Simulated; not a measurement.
# Si2SrPd2, a composed functional: a self-consistent calculation at fixed positions

Program: an electronic-structure code (development build), plane waves with its own PAW datasets. The cell matches entry 1538944 of the Crystallography Open Database, at 1.043 times its volume per atom.

## Input

Lengths are in Å, energies in eV and positions fractional. Keys for the starting density, mixing and convergence are left out.

```yaml
crystal:
  lattice:
    - [0.0, 4.371236, 0.0]
    - [4.371236, 0.0, 0.0]
    - [2.185618, 2.185618, -5.008158]
  atoms:
    - { symbol: Si, position: [0.375, 0.375, 0.25] }
    - { symbol: Si, position: [0.625, 0.625, 0.75] }
    - { symbol: Sr, position: [0.0, 0.0, 0.0] }
    - { symbol: Pd, position: [0.75, 0.25, 0.5] }
    - { symbol: Pd, position: [0.25, 0.75, 0.5] }
kpoints:
  mp_grid: { grid: [5, 5, 4], shift: [0.5, 0.5, 0.0] }
magnetization:
  spin_polarized: false
scf:
  occupations: { method: gaussian, width: 0.062 }
  lower_state_search: "off"
hamiltonian:
  pseudopotentials: { kind: paw }
  xc:
    exchange: { pbe: { weight: 1.0, kappa: 0.804, mu: 0.2257 } }
    correlation: pbesol
basis:
  ecutwfc: 420
```

## Result

- Free energy: -18809.1388 eV per cell, -3761.8278 eV per atom (its zero depends on the PAW datasets)
- Energy extrapolated to zero smearing: -18809.1328 eV per cell
- Valence electrons: 54
- k-points at the start of the run: 33
- Spin: not polarised

Electrons near each atom are the smooth valence density's integral over a sphere (radii in Å: Si 1.40, Sr 1.40, Pd 1.40). The spheres may overlap, only waves up to 11 Å⁻¹ are summed, and the values aren't ionic charges.

| Atom | Electrons |
|---|---|
| Si 1 | 3.44 |
| Si 2 | 3.44 |
| Sr 3 | 8.08 |
| Pd 4 | 17.42 |
| Pd 5 | 17.42 |

Long-wave Fourier components of the smooth valence density, as its integral over the cell times exp(-iG·r), in electrons:

| h k l | d, Å | Re | Im |
|---|---|---|---|
| 0 0 1 | 5.008 | -23.3 | 0.00 |
| 0 1 0 | 4.006 | 3.38 | 0.00 |
| 0 1 1 | 4.006 | 3.38 | 0.00 |
| 1 0 0 | 4.006 | 3.38 | 0.00 |
| 1 0 1 | 4.006 | 3.38 | 0.00 |
| 1 1 1 | 3.091 | -16.8 | 0.00 |
| 1 -1 0 | 3.091 | -16.8 | 0.00 |
| 0 1 2 | 2.653 | 4.88 | 0.00 |
| 0 1 -1 | 2.653 | 4.87 | 0.00 |
| 1 0 2 | 2.653 | 4.88 | 0.00 |
| 1 0 -1 | 2.653 | 4.87 | 0.00 |
| 1 1 0 | 2.630 | 24.6 | 0.00 |
| 1 1 2 | 2.630 | 24.6 | 0.00 |
| 1 -1 1 | 2.630 | 24.6 | 0.00 |

This state isn't known to be the ground state.
